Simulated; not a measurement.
# SnMn3Pd, PBE: a self-consistent calculation at fixed positions

Program: an electronic-structure code (development build), plane waves with its own PAW datasets. The cell is a known structure type with other elements put in, at an estimated volume. It was generated, and needn't be a real material.

## Input

Lengths are in Å, energies in eV and positions fractional. Keys for the starting density, mixing and convergence are left out.

```yaml
crystal:
  lattice:
    - [4.17077, 0.0, 0.0]
    - [0.0, 4.17077, 0.0]
    - [0.0, 0.0, 4.17077]
  atoms:
    - { symbol: Sn, position: [0.0, 0.0, 0.0] }
    - { symbol: Mn, position: [0.0, 0.5, 0.5] }
    - { symbol: Mn, position: [0.5, 0.0, 0.5] }
    - { symbol: Mn, position: [0.5, 0.5, 0.0] }
    - { symbol: Pd, position: [0.5, 0.5, 0.5] }
kpoints:
  mp_grid: { grid: [4, 4, 4], shift: [0.5, 0.5, 0.5] }
magnetization:
  spin_polarized: false
scf:
  occupations: { method: fermi_dirac }
  lower_state_search: "off"
hamiltonian:
  pseudopotentials: { kind: paw }
  xc: pbe
basis:
  ecutwfc: 420
```

## Result

- Free energy: -24683.2082 eV per cell, -4936.6416 eV per atom (its zero depends on the PAW datasets)
- Energy extrapolated to zero smearing: -24682.9959 eV per cell
- Valence electrons: 77
- k-points at the start of the run: 4
- Spin: not polarised

Electrons near each atom are the smooth valence density's integral over a sphere (radii in Å: Sn 1.40, Mn 1.40, Pd 1.40). The spheres may overlap, only waves up to 11 Å⁻¹ are summed, and the values aren't ionic charges.

| Atom | Electrons |
|---|---|
| Sn 1 | 12.27 |
| Mn 2 | 15.38 |
| Mn 3 | 15.38 |
| Mn 4 | 15.38 |
| Pd 5 | 19.22 |

Long-wave Fourier components of the smooth valence density, as its integral over the cell times exp(-iG·r), in electrons:

| h k l | d, Å | Re | Im |
|---|---|---|---|
| 0 0 1 | 4.171 | -16.1 | 0.00 |
| 0 1 0 | 4.171 | -16.1 | 0.00 |
| 1 0 0 | 4.171 | -16.1 | 0.00 |
| 0 1 1 | 2.949 | 9.09 | 0.00 |
| 0 1 -1 | 2.949 | 9.09 | 0.00 |
| 1 0 1 | 2.949 | 9.09 | 0.00 |
| 1 0 -1 | 2.949 | 9.09 | 0.00 |
| 1 1 0 | 2.949 | 9.09 | 0.00 |
| 1 -1 0 | 2.949 | 9.09 | 0.00 |
| 1 1 1 | 2.408 | 23.9 | 0.00 |
| 1 1 -1 | 2.408 | 23.9 | 0.00 |
| 1 -1 1 | 2.408 | 23.9 | 0.00 |
| 1 -1 -1 | 2.408 | 23.9 | 0.00 |
| 0 0 2 | 2.085 | 36.7 | 0.00 |

This state isn't known to be the ground state.
